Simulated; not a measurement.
# Sr2O2Cl2, r2SCAN: a self-consistent calculation at fixed positions

Program: an electronic-structure code (development build), plane waves with its own PAW datasets. The cell is a known structure type with other elements put in, then strained and with its atoms displaced. It was generated, and needn't be a real material.

## Input

Lengths are in Å, energies in eV and positions fractional. Keys for the starting density, mixing and convergence are left out.

```yaml
crystal:
  lattice:
    - [4.027749, -0.072758, 0.019879]
    - [-0.072758, 4.109359, -0.011443]
    - [0.033417, -0.019236, 6.791347]
  atoms:
    - { symbol: Sr, position: [0.012702, 0.506524, 0.176844] }
    - { symbol: Sr, position: [0.511661, 0.998176, 0.811563] }
    - { symbol: O, position: [0.998644, 0.01352, 0.986831] }
    - { symbol: O, position: [0.495962, 0.499439, 0.008062] }
    - { symbol: Cl, position: [0.02192, 0.488714, 0.641706] }
    - { symbol: Cl, position: [0.494883, 0.012687, 0.361695] }
kpoints:
  mp_grid: { grid: [5, 5, 3], shift: [0.0, 0.5, 0.5] }
magnetization:
  spin_polarized: false
scf:
  occupations: { method: fermi_dirac }
  lower_state_search: "off"
hamiltonian:
  pseudopotentials: { kind: paw }
  xc: r2scan
basis:
  ecutwfc: 500
```

## Result

- Free energy: -10421.3088 eV per cell, -1736.8848 eV per atom (its zero depends on the PAW datasets)
- Energy extrapolated to zero smearing: -10421.1671 eV per cell
- Valence electrons: 46
- k-points at the start of the run: 38
- Spin: not polarised

Electrons near each atom are the smooth valence density's integral over a sphere (radii in Å: Sr 1.40, O 0.95, Cl 1.28). The spheres may overlap, only waves up to 11 Å⁻¹ are summed, and the values aren't ionic charges.

| Atom | Electrons |
|---|---|
| Sr 1 | 8.19 |
| Sr 2 | 8.17 |
| O 3 | 5.54 |
| O 4 | 5.54 |
| Cl 5 | 6.19 |
| Cl 6 | 6.19 |

Long-wave Fourier components of the smooth valence density, as its integral over the cell times exp(-iG·r), in electrons:

| h k l | d, Å | Re | Im |
|---|---|---|---|
| 0 0 1 | 6.791 | 10.4 | 0.51 |
| 0 1 0 | 4.107 | -0.01 | -0.87 |
| 1 0 0 | 4.026 | -0.05 | -0.95 |
| 0 1 -1 | 3.523 | -0.62 | -4.05 |
| 0 1 1 | 3.506 | -0.32 | 4.24 |
| 1 0 1 | 3.478 | 0.03 | -2.46 |
| 1 0 -1 | 3.448 | 0.86 | 3.10 |
| 0 0 2 | 3.396 | 0.97 | -0.18 |
| 1 -1 0 | 2.928 | -6.94 | 1.39 |
| 1 1 0 | 2.825 | -6.39 | 0.95 |
| 1 -1 1 | 2.699 | 7.72 | 0.52 |
| 1 -1 -1 | 2.678 | 9.52 | 0.49 |
| 0 1 -2 | 2.624 | -0.52 | -12.9 |
| 1 1 1 | 2.611 | 8.65 | -0.14 |

This state isn't known to be the ground state.
